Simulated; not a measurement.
# KGdS2, r2SCAN50: a self-consistent calculation at fixed positions

Program: an electronic-structure code (development build), plane waves with its own PAW datasets. The cell is strained, with displaced atoms. It was generated, and needn't be a real material.

## Input

Lengths are in Å, energies in eV and positions fractional. Keys for the starting density, mixing and convergence are left out.

```yaml
crystal:
  lattice:
    - [2.056788, 3.571288, -0.019753]
    - [-2.086635, 3.58852, -0.020456]
    - [0.011208, -2.4282, 7.430164]
  atoms:
    - { symbol: K, position: [0.943282, 0.094158, 0.02043], spin: 0.0 }
    - { symbol: Gd, position: [0.449894, 0.586456, 0.522197], spin: 7.0 }
    - { symbol: S, position: [0.16009, 0.29901, 0.729328], spin: 0.0 }
    - { symbol: S, position: [0.768855, 0.808283, 0.264464], spin: 0.0 }
kpoints:
  mp_grid: { grid: [3, 3, 1], shift: [0, 0, 0] }
magnetization:
  spin_polarized: true
scf:
  occupations: { method: fermi_dirac, width: 0.0339 }
hamiltonian:
  pseudopotentials: { kind: paw }
  xc: r2scan50
basis:
  ecutwfc: 500
```

## Result

The hybrid ran on the mesh above. Its free energy and density were then corrected to a 5×5×3 mesh, by adding the change that an r2SCAN run showed between the two meshes.

- Free energy: -12703.7445 eV per cell, -3175.9361 eV per atom (its zero depends on the PAW datasets)
- Valence electrons: 39
- k-points at the start of the run: 5
- Spin: collinear
- Total spin moment of the cell: about 7.0 μB

Electrons near each atom are the smooth valence density's integral over a sphere (radii in Å: K 1.40, Gd 1.40, S 1.32). The spheres may overlap, only waves up to 11 Å⁻¹ are summed, and the values aren't ionic charges. The spin moments are the program's own, from other spheres that don't overlap.

| Atom | Electrons | Spin moment, μB |
|---|---|---|
| K 1 | 7.88 | 0.00 |
| Gd 2 | 15.41 | 7.03 |
| S 3 | 5.40 | -0.05 |
| S 4 | 5.34 | -0.05 |

Long-wave Fourier components of the smooth valence density, as its integral over the cell times exp(-iG·r), in electrons:

| h k l | d, Å | Re | Im |
|---|---|---|---|
| 0 0 1 | 7.416 | -9.06 | 1.09 |
| 0 0 2 | 3.708 | 10.1 | -5.10 |
| 0 1 0 | 3.550 | -4.97 | 2.73 |
| 1 1 -1 | 3.540 | -7.65 | 0.66 |
| 1 0 0 | 3.525 | -3.31 | -1.07 |
| 0 1 -1 | 3.430 | 9.33 | -4.71 |
| 1 0 -1 | 3.407 | 8.88 | 6.32 |
| 1 1 0 | 3.397 | 10.5 | -3.19 |
| 1 1 -2 | 3.026 | 20.9 | -0.21 |
| 0 1 1 | 3.014 | 17.0 | -11.5 |
| 1 0 1 | 2.999 | 19.7 | 4.11 |
| 0 1 -2 | 2.806 | -4.02 | 0.63 |
| 1 0 -2 | 2.793 | -4.65 | -2.82 |
| 1 1 1 | 2.774 | -2.44 | 1.61 |

This state isn't known to be the ground state.
